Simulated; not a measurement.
# Mn2CaP2, a composed functional: a self-consistent calculation at fixed positions

Program: an electronic-structure code (development build), plane waves with its own PAW datasets. The cell is a known structure type with other elements put in, at an estimated volume. It was generated, and needn't be a real material.

## Input

Lengths are in Å, energies in eV and positions fractional. Keys for the starting density, mixing and convergence are left out.

```yaml
crystal:
  lattice:
    - [1.99332083, 3.45253126, 0.0]
    - [-1.99332083, 3.45253126, 0.0]
    - [0.0, 0.0, 6.55367614]
  atoms:
    - { symbol: Mn, position: [0.3333, 0.3334, 0.6369] }
    - { symbol: Mn, position: [0.6667, 0.6666, 0.3631] }
    - { symbol: Ca, position: [0.0, 0.0, 0.0] }
    - { symbol: P, position: [0.3333, 0.3334, 0.2405] }
    - { symbol: P, position: [0.6667, 0.6666, 0.7595] }
kpoints:
  mp_grid: { grid: [5, 5, 3], shift: [0.0, 0.0, 0.5] }
magnetization:
  spin_polarized: false
scf:
  occupations: { method: fermi_dirac }
  lower_state_search: "off"
hamiltonian:
  pseudopotentials: { kind: paw }
  xc:
    exchange: { pbe: { weight: 1.0, kappa: 0.803, mu: 0.1635 } }
    correlation: { pbe: { weight: 1.0, beta: 0.0714 } }
basis:
  ecutwfc: 420
```

## Result

- Free energy: -11048.8666 eV per cell, -2209.7733 eV per atom (its zero depends on the PAW datasets)
- Energy extrapolated to zero smearing: -11048.7235 eV per cell
- Valence electrons: 50
- k-points at the start of the run: 24
- Spin: not polarised

Electrons near each atom are the smooth valence density's integral over a sphere (radii in Å: Mn 1.40, Ca 1.40, P 1.39). The spheres may overlap, only waves up to 11 Å⁻¹ are summed, and the values aren't ionic charges.

| Atom | Electrons |
|---|---|
| Mn 1 | 14.37 |
| Mn 2 | 14.37 |
| Ca 3 | 8.65 |
| P 4 | 4.63 |
| P 5 | 4.63 |

Long-wave Fourier components of the smooth valence density, as its integral over the cell times exp(-iG·r), in electrons:

| h k l | d, Å | Re | Im |
|---|---|---|---|
| 0 0 1 | 6.554 | -8.84 | 0.00 |
| 0 1 0 | 3.453 | -7.24 | 0.00 |
| 1 1 0 | 3.453 | -7.23 | 0.00 |
| 1 0 0 | 3.453 | -7.23 | 0.00 |
| 0 0 2 | 3.277 | -1.43 | 0.00 |
| 0 1 1 | 3.055 | 23.0 | 0.00 |
| 0 1 -1 | 3.055 | 1.79 | 0.00 |
| 1 0 1 | 3.055 | 23.0 | 0.00 |
| 1 0 -1 | 3.055 | 1.78 | 0.00 |
| 1 1 1 | 3.055 | 1.78 | 0.00 |
| 1 1 -1 | 3.055 | 23.0 | 0.00 |
| 0 1 2 | 2.377 | -8.44 | 0.00 |
| 0 1 -2 | 2.377 | 21.8 | 0.00 |
| 1 0 2 | 2.377 | -8.44 | 0.00 |

This state isn't known to be the ground state.
